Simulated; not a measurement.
# Se2K3CsS8, a composed functional: a self-consistent calculation at fixed positions

Program: an electronic-structure code (development build), plane waves with its own PAW datasets. The cell is a known structure type with other elements put in, at an estimated volume. It was generated, and needn't be a real material.

## Input

Lengths are in Å, energies in eV and positions fractional. Keys for the starting density, mixing and convergence are left out.

```yaml
crystal:
  lattice:
    - [6.78156, 0.0, 0.0]
    - [-3.39078, 5.873008, 0.0]
    - [0.0, 0.0, 8.671579]
  atoms:
    - { symbol: Se, position: [0.3333, 0.6667, 0.27241] }
    - { symbol: Se, position: [0.6667, 0.3333, 0.72759] }
    - { symbol: K, position: [0.3333, 0.6667, 0.824] }
    - { symbol: K, position: [0.6667, 0.3333, 0.176] }
    - { symbol: K, position: [0.0, 0.0, 0.5] }
    - { symbol: Cs, position: [0.0, 0.0, 0.0] }
    - { symbol: S, position: [0.3333, 0.6667, 0.4852] }
    - { symbol: S, position: [0.6667, 0.3333, 0.5148] }
    - { symbol: S, position: [0.1842, 0.3685, 0.1965] }
    - { symbol: S, position: [0.6315, 0.8157, 0.1965] }
    - { symbol: S, position: [0.1843, 0.8158, 0.1965] }
    - { symbol: S, position: [0.3685, 0.1842, 0.8035] }
    - { symbol: S, position: [0.8157, 0.6315, 0.8035] }
    - { symbol: S, position: [0.8158, 0.1843, 0.8035] }
kpoints:
  mp_grid: { grid: [3, 3, 2], shift: [0.0, 0.0, 0.5] }
magnetization:
  spin_polarized: false
scf:
  occupations: { method: cold, width: 0.0542 }
  lower_state_search: "off"
hamiltonian:
  pseudopotentials: { kind: paw }
  xc: { exchange: rpbe, correlation: pbe }
basis:
  ecutwfc: 420
```

## Result

- Free energy: -28492.5753 eV per cell, -2035.1839 eV per atom (its zero depends on the PAW datasets)
- Energy extrapolated to zero smearing: -28492.5753 eV per cell
- Valence electrons: 116
- k-points at the start of the run: 6
- Spin: not polarised

Electrons near each atom are the smooth valence density's integral over a sphere (radii in Å: Se 1.40, K 1.40, Cs 1.40, S 1.32). The spheres may overlap, only waves up to 11 Å⁻¹ are summed, and the values aren't ionic charges.

| Atom | Electrons |
|---|---|
| Se 1 | 17.49 |
| Se 2 | 17.49 |
| K 3 | 7.83 |
| K 4 | 7.83 |
| K 5 | 7.81 |
| Cs 6 | 6.94 |
| S 7 | 5.94 |
| S 8 | 5.94 |
| S 9 | 5.95 |
| S 10 | 5.95 |
| S 11 | 5.96 |
| S 12 | 5.95 |
| S 13 | 5.95 |
| S 14 | 5.96 |

Long-wave Fourier components of the smooth valence density, as its integral over the cell times exp(-iG·r), in electrons:

| h k l | d, Å | Re | Im |
|---|---|---|---|
| 0 0 1 | 8.672 | 2.52 | 0.00 |
| 0 1 0 | 5.873 | -11.3 | 0.00 |
| 1 0 0 | 5.873 | -11.3 | 0.00 |
| 1 -1 0 | 5.873 | -11.3 | 0.00 |
| 0 1 1 | 4.863 | 24.7 | 0.00 |
| 0 1 -1 | 4.863 | -19.8 | 0.00 |
| 1 0 1 | 4.863 | -19.8 | 0.00 |
| 1 0 -1 | 4.863 | 24.7 | 0.00 |
| 1 -1 1 | 4.863 | 24.7 | 0.00 |
| 1 -1 -1 | 4.863 | -19.8 | 0.00 |
| 0 0 2 | 4.336 | -31.8 | 0.00 |
| 1 0 2 | 3.488 | 30.2 | 0.00 |
| 1 0 -2 | 3.488 | 10.1 | 0.00 |
| 0 1 2 | 3.488 | 10.1 | 0.00 |

This state isn't known to be the ground state.
